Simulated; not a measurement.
# Li2Er2O4, r2SCAN: a self-consistent calculation at fixed positions

Program: an electronic-structure code (development build), plane waves with its own PAW datasets. The cell matches entry 4002498 of the Crystallography Open Database, at 1.032 times its volume per atom.

## Input

Lengths are in Å, energies in eV and positions fractional. Keys for the starting density, mixing and convergence are left out.

```yaml
crystal:
  lattice:
    - [0.0, 4.476196, 0.0]
    - [4.476196, 0.0, 0.0]
    - [2.238098, 2.238098, -5.164842]
  atoms:
    - { symbol: Li, position: [0.5, 0.5, 0.0] }
    - { symbol: Li, position: [0.25, 0.75, 0.5] }
    - { symbol: Er, position: [0.0, 0.0, 0.0] }
    - { symbol: Er, position: [0.75, 0.25, 0.5] }
    - { symbol: O, position: [0.2234, 0.2234, 0.5532] }
    - { symbol: O, position: [0.9734, 0.4734, 0.0532] }
    - { symbol: O, position: [0.5266, 0.0266, 0.9468] }
    - { symbol: O, position: [0.7766, 0.7766, 0.4468] }
kpoints:
  mp_grid: { grid: [5, 5, 4], shift: [0.0, 0.0, 0.0] }
magnetization:
  spin_polarized: false
scf:
  occupations: { method: fermi_dirac }
hamiltonian:
  pseudopotentials: { kind: paw }
  xc: r2scan
basis:
  ecutwfc: 500
```

## Result

- Free energy: -26890.5140 eV per cell, -3361.3143 eV per atom (its zero depends on the PAW datasets)
- Energy extrapolated to zero smearing: -26890.1681 eV per cell
- Valence electrons: 74
- k-points at the start of the run: 51 (the crystal's symmetry wasn't imposed)
- Spin: not polarised

Electrons near each atom are the smooth valence density's integral over a sphere (radii in Å: Li 1.40, Er 1.40, O 0.95). The spheres may overlap, only waves up to 11 Å⁻¹ are summed, and the values aren't ionic charges.

| Atom | Electrons |
|---|---|
| Li 1 | 2.71 |
| Li 2 | 2.71 |
| Er 3 | 20.11 |
| Er 4 | 20.11 |
| O 5 | 5.70 |
| O 6 | 5.70 |
| O 7 | 5.70 |
| O 8 | 5.70 |

Long-wave Fourier components of the smooth valence density, as its integral over the cell times exp(-iG·r), in electrons:

| h k l | d, Å | Re | Im |
|---|---|---|---|
| 0 1 0 | 4.107 | 16.7 | -16.7 |
| 0 1 1 | 4.107 | 16.7 | 16.7 |
| 1 0 0 | 4.107 | 16.7 | 16.7 |
| 1 0 1 | 4.107 | 16.7 | -16.7 |
| 0 1 2 | 2.729 | 7.67 | -7.68 |
| 0 1 -1 | 2.729 | 7.68 | 7.67 |
| 1 0 2 | 2.729 | 7.67 | 7.67 |
| 1 0 -1 | 2.729 | 7.68 | -7.68 |
| 1 1 0 | 2.699 | 14.4 | 0.00 |
| 1 1 2 | 2.699 | 14.4 | 0.00 |
| 1 -1 1 | 2.699 | 14.4 | 0.00 |
| 1 -1 -1 | 2.699 | 14.4 | 0.00 |
| 0 0 2 | 2.582 | 42.4 | 0.00 |
| 0 2 1 | 2.238 | 40.2 | 0.00 |

This state isn't known to be the ground state.
